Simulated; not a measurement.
# TiMn3N, r2SCAN +U with spin-orbit coupling: a self-consistent calculation at fixed positions

Program: an electronic-structure code (development build), plane waves with its own PAW datasets. The cell is a known structure type with other elements put in, then strained and with its atoms displaced. It was generated, and needn't be a real material.

## Input

Lengths are in Å, energies in eV and positions fractional. Keys for the starting density, mixing and convergence are left out.

```yaml
crystal:
  lattice:
    - [3.938425, -0.00493, -0.006971]
    - [-0.00493, 3.857537, 0.047609]
    - [-0.006971, 0.047609, 3.961379]
  atoms:
    - { symbol: Ti, position: [0.998668, 0.001476, 0.005892], spin: 1, spin_axis: [1.0, -0.00125, -0.00177] }
    - { symbol: Mn, position: [0.001586, 0.507222, 0.491268], spin: 4.5, spin_axis: [1.0, -0.00125, -0.00177] }
    - { symbol: Mn, position: [0.505565, 0.000975, 0.506596], spin: 4.5, spin_axis: [1.0, -0.00125, -0.00177] }
    - { symbol: Mn, position: [0.498521, 0.496048, 0.988838], spin: 4.5, spin_axis: [1.0, -0.00125, -0.00177] }
    - { symbol: "N", position: [0.513214, 0.499643, 0.494795] }
kpoints:
  mp_grid: { grid: [5, 5, 5], shift: [0.0, 0.5, 0.0] }
magnetization:
  noncollinear: true
  spin_orbit: true
scf:
  occupations: { method: methfessel_paxton, width: 0.0108 }
hamiltonian:
  pseudopotentials: { kind: paw_fr }
  xc: r2scan
  hubbard:
    projectors: all-electron-ortho-atomic
    sites:
      - { species: Mn, l: d, u_eff: 5.38 }
      - { species: Ti, l: d, u_eff: 6.92 }
basis:
  ecutwfc: 500
```

## Result

- Free energy: -14587.1247 eV per cell, -2917.4249 eV per atom (its zero depends on the PAW datasets)
- Energy extrapolated to zero smearing: -14587.1247 eV per cell
- Valence electrons: 62
- k-points at the start of the run: 125
- Spin: spinor wavefunctions
- Total spin moment of the cell: about (8.5, 0.0, 0.0) μB

Electrons near each atom are the smooth valence density's integral over a sphere (radii in Å: Ti 1.40, Mn 1.40, N 1.02). The spheres may overlap, only waves up to 11 Å⁻¹ are summed, and the values aren't ionic charges. The spin moments are the program's own, under a smooth weight round each atom that overlaps its neighbours', so an atom can show some of a neighbour's spin and they needn't add up to the total.

| Atom | Electrons | Spin moment (x, y, z), μB |
|---|---|---|
| Ti 1 | 11.19 | -1.97, 0.00, 0.00 |
| Mn 2 | 14.87 | 3.67, -0.01, -0.01 |
| Mn 3 | 15.05 | 3.50, 0.00, -0.01 |
| Mn 4 | 14.83 | 3.69, -0.01, -0.01 |
| N 5 | 5.30 | 0.75, 0.00, 0.00 |

Eigenvalues of the Hubbard occupation matrices (spin and orbital together):

- Ti 1 3d: 0.03 0.03 0.03 0.04 0.04 0.16 0.17 0.84 0.86 0.86
- Mn 2 3d: 0.06 0.07 0.13 0.14 0.24 0.87 0.99 0.99 0.99 0.99
- Mn 3 3d: 0.06 0.06 0.10 0.25 0.35 0.84 0.98 0.99 0.99 0.99
- Mn 4 3d: 0.06 0.07 0.13 0.14 0.24 0.88 0.99 0.99 0.99 0.99

Long-wave Fourier components of the smooth valence density, as its integral over the cell times exp(-iG·r), in electrons:

| h k l | d, Å | Re | Im |
|---|---|---|---|
| 0 0 1 | 3.961 | -7.03 | 0.22 |
| 1 0 0 | 3.938 | -6.99 | 0.60 |
| 0 1 0 | 3.857 | -6.87 | 0.08 |
| 1 0 -1 | 2.797 | 0.34 | 1.25 |
| 0 1 1 | 2.797 | 0.30 | -0.58 |
| 1 0 1 | 2.788 | 0.33 | -2.36 |
| 1 -1 0 | 2.759 | 0.22 | -0.38 |
| 1 1 0 | 2.752 | 0.22 | 1.02 |
| 0 1 -1 | 2.730 | 0.16 | -0.79 |
| 1 -1 -1 | 2.285 | 28.6 | -0.16 |
| 1 1 1 | 2.276 | 28.5 | 0.09 |
| 1 1 -1 | 2.244 | 28.2 | -0.72 |
| 1 -1 1 | 2.243 | 28.1 | 0.65 |
| 0 0 2 | 1.980 | 29.1 | 1.04 |

This state isn't known to be the ground state.
